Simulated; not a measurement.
# Cl, BLYP: a self-consistent calculation at fixed positions

Program: an electronic-structure code (development build), plane waves with its own PAW datasets. The system is an isolated atom, molecule or cluster in a periodic box.

## Input

Lengths are in Å, energies in eV and positions fractional. Keys for the starting density, mixing and convergence are left out.

```yaml
crystal:
  lattice:
    - [8.640469, 0.0, 0.0]
    - [0.0, 8.095438, 0.0]
    - [0.0, 0.0, 8.606419]
  atoms:
    - { symbol: Cl, position: [0.5, 0.5, 0.5], spin: 2.0 }
kpoints:
  mp_grid: { grid: [1, 1, 1], shift: [0.0, 0.0, 0.0] }
magnetization:
  spin_polarized: true
scf:
  occupations: { method: fermi_dirac }
hamiltonian:
  pseudopotentials: { kind: paw }
  xc: blyp
basis:
  ecutwfc: 420
total_charge: 1
```

## Result

- Free energy: -1073.1554 eV per cell, -1073.1554 eV per atom (its zero depends on the PAW datasets)
- Energy extrapolated to zero smearing: -1073.0691 eV per cell
- Valence electrons: 6
- k-points at the start of the run: 1
- Spin: collinear
- Total spin moment of the cell: about 2.0 μB

Electrons near each atom are the smooth valence density's integral over a sphere (radii in Å: Cl 1.28). The spheres may overlap, only waves up to 11 Å⁻¹ are summed, and the values aren't ionic charges. The spin moments are the program's own, from other spheres that don't overlap.

| Atom | Electrons | Spin moment, μB |
|---|---|---|
| Cl 1 | 5.28 | 2.00 |

Long-wave Fourier components of the smooth valence density, as its integral over the cell times exp(-iG·r), in electrons:

| h k l | d, Å | Re | Im |
|---|---|---|---|
| 1 0 0 | 8.640 | -5.56 | 0.00 |
| 0 0 1 | 8.606 | -5.56 | 0.00 |
| 0 1 0 | 8.095 | -5.47 | 0.00 |
| 1 0 1 | 6.098 | 5.15 | 0.00 |
| 1 0 -1 | 6.098 | 5.15 | 0.00 |
| 1 1 0 | 5.908 | 5.07 | 0.00 |
| 1 -1 0 | 5.908 | 5.07 | 0.00 |
| 0 1 1 | 5.897 | 5.07 | 0.00 |
| 0 1 -1 | 5.897 | 5.07 | 0.00 |
| 1 1 1 | 4.871 | -4.70 | 0.00 |
| 1 1 -1 | 4.871 | -4.70 | 0.00 |
| 1 -1 1 | 4.871 | -4.70 | 0.00 |
| 1 -1 -1 | 4.871 | -4.70 | 0.00 |
| 2 0 0 | 4.320 | 4.44 | 0.00 |

This state isn't known to be the ground state.
